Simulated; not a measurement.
# Ca2H2S2, PBE: a self-consistent calculation at fixed positions

Program: an electronic-structure code (development build), plane waves with its own PAW datasets. The cell is a known structure type with other elements put in, then strained and with its atoms displaced. It was generated, and needn't be a real material.

## Input

Lengths are in Å, energies in eV and positions fractional. Keys for the starting density, mixing and convergence are left out.

```yaml
crystal:
  lattice:
    - [3.673027, -0.102791, -0.012389]
    - [-0.102791, 3.595492, 0.006446]
    - [-0.022073, 0.011484, 6.590329]
  atoms:
    - { symbol: Ca, position: [0.997724, 0.518309, 0.127738] }
    - { symbol: Ca, position: [0.46887, 0.010639, 0.885342] }
    - { symbol: H, position: [0.987253, 0.995339, 0.962991] }
    - { symbol: H, position: [0.510386, 0.496768, 0.003232] }
    - { symbol: S, position: [0.993113, 0.508345, 0.702657] }
    - { symbol: S, position: [0.540979, 0.011131, 0.308907] }
kpoints:
  mp_grid: { grid: [5, 5, 3], shift: [0.0, 0.5, 0.0] }
magnetization:
  spin_polarized: false
scf:
  occupations: { method: fermi_dirac, width: 0.0123 }
  lower_state_search: "off"
hamiltonian:
  pseudopotentials: { kind: paw }
  xc: pbe
basis:
  ecutwfc: 420
```

## Result

- Free energy: -5471.4742 eV per cell, -911.9124 eV per atom (its zero depends on the PAW datasets)
- Energy extrapolated to zero smearing: -5471.4731 eV per cell
- Valence electrons: 34
- k-points at the start of the run: 38
- Spin: not polarised

Electrons near each atom are the smooth valence density's integral over a sphere (radii in Å: Ca 1.40, H 0.66, S 1.32). The spheres may overlap, only waves up to 11 Å⁻¹ are summed, and the values aren't ionic charges.

| Atom | Electrons |
|---|---|
| Ca 1 | 8.85 |
| Ca 2 | 8.96 |
| H 3 | 0.73 |
| H 4 | 0.74 |
| S 5 | 5.15 |
| S 6 | 5.19 |

Long-wave Fourier components of the smooth valence density, as its integral over the cell times exp(-iG·r), in electrons:

| h k l | d, Å | Re | Im |
|---|---|---|---|
| 0 0 1 | 6.590 | 11.0 | -0.20 |
| 1 0 0 | 3.668 | 0.17 | -0.02 |
| 0 1 0 | 3.591 | 0.04 | 0.26 |
| 0 0 2 | 3.295 | -2.67 | 0.62 |
| 1 0 -1 | 3.214 | -1.54 | 1.52 |
| 1 0 1 | 3.196 | 1.29 | -3.54 |
| 0 1 1 | 3.158 | 0.53 | 3.08 |
| 0 1 -1 | 3.149 | -0.29 | -2.66 |
| 1 -1 0 | 2.642 | -12.4 | -1.78 |
| 1 1 0 | 2.497 | -11.4 | 0.49 |
| 1 0 -2 | 2.459 | -1.75 | 10.5 |
| 1 -1 -1 | 2.458 | -5.16 | -1.83 |
| 1 -1 1 | 2.446 | -3.55 | -0.96 |
| 1 0 2 | 2.443 | -0.29 | -11.3 |

This state isn't known to be the ground state.
